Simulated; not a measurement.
# Au2RbI6, a composed functional: a self-consistent calculation at fixed positions

Program: an electronic-structure code (development build), plane waves with its own PAW datasets. The cell is a crystal's, with a point defect. It was generated, and needn't be a real material.

## Input

Lengths are in Å, energies in eV and positions fractional. Keys for the starting density, mixing and convergence are left out.

```yaml
crystal:
  lattice:
    - [3.158683, 3.822703, 5.962171]
    - [3.299039, -4.121087, 6.082498]
    - [8.594082, -0.154388, -0.136343]
  atoms:
    - { symbol: Au, position: [0.004829, 0.988968, 0.992767] }
    - { symbol: Au, position: [0.512192, 0.509973, 0.496804] }
    - { symbol: Rb, position: [0.284779, 0.2719, 0.229445] }
    - { symbol: I, position: [0.265282, 0.810641, 0.187456] }
    - { symbol: I, position: [0.200039, 0.735155, 0.813781] }
    - { symbol: I, position: [0.736145, 0.209127, 0.825996] }
    - { symbol: I, position: [0.79776, 0.278777, 0.183786] }
    - { symbol: I, position: [0.717607, 0.696778, 0.349668] }
    - { symbol: I, position: [0.2851, 0.280295, 0.65123] }
kpoints:
  mp_grid: { grid: [3, 3, 3], shift: [0.5, 0.0, 0.0] }
magnetization:
  spin_polarized: false
scf:
  occupations: { method: fermi_dirac }
  lower_state_search: "off"
hamiltonian:
  pseudopotentials: { kind: paw }
  xc: { exchange: b88, correlation: lyp }
basis:
  ecutwfc: 420
```

## Result

- Free energy: -74818.6627 eV per cell, -8313.1847 eV per atom (its zero depends on the PAW datasets)
- Energy extrapolated to zero smearing: -74818.5373 eV per cell
- Valence electrons: 149
- k-points at the start of the run: 14
- Spin: not polarised

Electrons near each atom are the smooth valence density's integral over a sphere (radii in Å: Au 1.40, Rb 1.40, I 1.40). The spheres may overlap, only waves up to 11 Å⁻¹ are summed, and the values aren't ionic charges.

| Atom | Electrons |
|---|---|
| Au 1 | 17.98 |
| Au 2 | 17.88 |
| Rb 3 | 7.43 |
| I 4 | 15.10 |
| I 5 | 15.09 |
| I 6 | 15.13 |
| I 7 | 15.02 |
| I 8 | 15.21 |
| I 9 | 15.05 |

Long-wave Fourier components of the smooth valence density, as its integral over the cell times exp(-iG·r), in electrons:

| h k l | d, Å | Re | Im |
|---|---|---|---|
| 0 0 1 | 7.638 | 8.15 | -7.44 |
| 0 1 0 | 6.739 | -3.56 | -5.90 |
| 1 0 0 | 6.552 | -1.58 | -6.13 |
| 1 1 1 | 6.385 | 5.73 | 10.5 |
| 1 1 0 | 6.071 | 53.6 | -3.61 |
| 0 1 1 | 5.901 | 53.8 | 1.16 |
| 1 0 1 | 5.667 | 53.7 | 1.33 |
| 0 1 -1 | 4.490 | 22.5 | -4.46 |
| 1 0 -1 | 4.484 | 20.8 | -3.67 |
| 1 1 2 | 4.218 | 6.62 | 4.97 |
| 1 2 1 | 4.017 | 7.66 | -7.96 |
| 1 -1 0 | 3.969 | 9.92 | -6.66 |
| 1 1 -1 | 3.952 | 56.2 | -2.47 |
| 2 1 1 | 3.865 | 6.86 | -3.38 |

This state isn't known to be the ground state.
